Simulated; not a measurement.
# C4B4Tb2, PBE +U: a self-consistent calculation at fixed positions

Program: an electronic-structure code (development build), plane waves with its own PAW datasets. The cell is strained, with displaced atoms. It was generated, and needn't be a real material.

## Input

Lengths are in Å, energies in eV and positions fractional. Keys for the starting density, mixing and convergence are left out.

```yaml
crystal:
  lattice:
    - [5.310046, 0.053214, 0.032717]
    - [0.053214, 5.362587, 0.0477]
    - [0.021926, 0.031967, 3.561433]
  atoms:
    - { symbol: C, position: [0.167235, 0.670972, 0.504957] }
    - { symbol: C, position: [0.337498, 0.153113, 0.507653] }
    - { symbol: C, position: [0.836821, 0.336277, 0.509402] }
    - { symbol: C, position: [0.660985, 0.842284, 0.489284] }
    - { symbol: B, position: [0.365876, 0.858641, 0.494001] }
    - { symbol: B, position: [0.137077, 0.359217, 0.492159] }
    - { symbol: B, position: [0.643027, 0.137327, 0.491723] }
    - { symbol: B, position: [0.870095, 0.64, 0.513908] }
    - { symbol: Tb, position: [0.992055, 0.006851, 0.001686], spin: 6.0 }
    - { symbol: Tb, position: [0.495408, 0.499017, 0.003388], spin: 6.0 }
kpoints:
  mp_grid: { grid: [4, 4, 5], shift: [0.5, 0.0, 0.5] }
magnetization:
  spin_polarized: true
scf:
  occupations: { method: methfessel_paxton, width: 0.1362 }
hamiltonian:
  pseudopotentials: { kind: paw }
  xc: pbe
  hubbard:
    projectors: all-electron-ortho-atomic
    sites: [{ species: Tb, l: f, u_eff: 7.35 }]
basis:
  ecutwfc: 420
```

## Result

- Free energy: -21518.0419 eV per cell, -2151.8042 eV per atom (its zero depends on the PAW datasets)
- Energy extrapolated to zero smearing: -21518.0424 eV per cell
- Valence electrons: 66
- k-points at the start of the run: 40
- Spin: collinear
- Total spin moment of the cell: about 12.3 μB

Electrons near each atom are the smooth valence density's integral over a sphere (radii in Å: C 1.06, B 1.15, Tb 1.40). The spheres may overlap, only waves up to 11 Å⁻¹ are summed, and the values aren't ionic charges. The spin moments are the program's own, from other spheres that don't overlap.

| Atom | Electrons | Spin moment, μB |
|---|---|---|
| C 1 | 4.34 | -0.01 |
| C 2 | 4.32 | -0.01 |
| C 3 | 4.33 | -0.01 |
| C 4 | 4.36 | -0.01 |
| B 5 | 4.01 | 0.00 |
| B 6 | 3.75 | 0.00 |
| B 7 | 3.90 | 0.00 |
| B 8 | 3.76 | 0.00 |
| Tb 9 | 16.86 | 6.01 |
| Tb 10 | 16.83 | 6.02 |

Long-wave Fourier components of the smooth valence density, as its integral over the cell times exp(-iG·r), in electrons:

| h k l | d, Å | Re | Im |
|---|---|---|---|
| 0 1 0 | 5.361 | 0.48 | -0.62 |
| 1 0 0 | 5.309 | -0.03 | 0.28 |
| 1 1 0 | 3.810 | 21.0 | 0.42 |
| 1 -1 0 | 3.736 | 20.1 | 1.60 |
| 0 0 1 | 3.561 | 7.87 | -0.31 |
| 0 1 1 | 2.991 | -0.23 | -0.81 |
| 1 0 1 | 2.974 | 0.11 | 0.67 |
| 0 1 -1 | 2.942 | -0.47 | -0.55 |
| 1 0 -1 | 2.941 | -0.01 | -0.09 |
| 0 2 0 | 2.681 | 16.0 | -0.72 |
| 2 0 0 | 2.655 | 15.9 | 1.70 |
| 1 1 1 | 2.630 | 24.5 | 0.30 |
| 1 -1 -1 | 2.582 | 24.0 | 1.56 |
| 1 1 -1 | 2.575 | 23.7 | 0.79 |

This state isn't known to be the ground state. An open f shell has many self-consistent states, and a run often ends in a higher one.
